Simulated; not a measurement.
# Bi2O4ISm, PBE: a self-consistent calculation at fixed positions

Program: an electronic-structure code (development build), plane waves with its own PAW datasets. The cell is strained, with displaced atoms. It was generated, and needn't be a real material.

## Input

Lengths are in Å, energies in eV and positions fractional. Keys for the starting density, mixing and convergence are left out.

```yaml
crystal:
  lattice:
    - [3.990127, -0.026204, 0.020639]
    - [-0.026204, 4.0203, 0.00865]
    - [0.050289, 0.021078, 9.666029]
  atoms:
    - { symbol: Bi, position: [0.510164, 0.44628, 0.750292] }
    - { symbol: Bi, position: [0.516583, 0.477018, 0.263694] }
    - { symbol: O, position: [0.467074, 0.996649, 0.848901] }
    - { symbol: O, position: [0.009395, 0.499644, 0.862845] }
    - { symbol: O, position: [0.51349, 0.006879, 0.147427] }
    - { symbol: O, position: [0.976068, 0.50096, 0.147267] }
    - { symbol: I, position: [0.003461, 0.03453, 0.506348] }
    - { symbol: Sm, position: [0.998684, 0.012025, 0.990733] }
kpoints:
  mp_grid: { grid: [5, 5, 2], shift: [0.5, 0.5, 0.0] }
magnetization:
  spin_polarized: false
scf:
  occupations: { method: fermi_dirac }
  lower_state_search: "off"
hamiltonian:
  pseudopotentials: { kind: paw }
  xc: pbe
basis:
  ecutwfc: 420
```

## Result

- Free energy: -42819.9288 eV per cell, -5352.4911 eV per atom (its zero depends on the PAW datasets)
- Energy extrapolated to zero smearing: -42819.5699 eV per cell
- Valence electrons: 87
- k-points at the start of the run: 26
- Spin: not polarised

Electrons near each atom are the smooth valence density's integral over a sphere (radii in Å: Bi 1.40, O 0.95, I 1.40, Sm 1.40). The spheres may overlap, only waves up to 11 Å⁻¹ are summed, and the values aren't ionic charges.

| Atom | Electrons |
|---|---|
| Bi 1 | 12.78 |
| Bi 2 | 12.69 |
| O 3 | 5.72 |
| O 4 | 5.68 |
| O 5 | 5.63 |
| O 6 | 5.64 |
| I 7 | 15.12 |
| Sm 8 | 13.71 |

Long-wave Fourier components of the smooth valence density, as its integral over the cell times exp(-iG·r), in electrons:

| h k l | d, Å | Re | Im |
|---|---|---|---|
| 0 0 1 | 9.666 | 11.9 | 1.36 |
| 0 0 2 | 4.833 | -2.18 | 2.27 |
| 0 1 0 | 4.020 | 3.79 | -8.33 |
| 1 0 0 | 3.990 | 3.60 | 1.32 |
| 0 1 1 | 3.718 | 0.94 | 3.56 |
| 0 1 -1 | 3.706 | -2.41 | 0.10 |
| 1 0 1 | 3.701 | 2.14 | 1.03 |
| 1 0 -1 | 3.674 | -2.60 | -0.65 |
| 0 0 3 | 3.222 | -16.8 | 3.10 |
| 0 1 2 | 3.097 | 33.6 | -0.50 |
| 1 0 2 | 3.093 | 38.1 | -2.31 |
| 0 1 -2 | 3.084 | 33.7 | 2.22 |
| 1 0 -2 | 3.061 | 33.6 | -0.51 |
| 1 -1 0 | 2.851 | 14.3 | -3.17 |

This state isn't known to be the ground state.
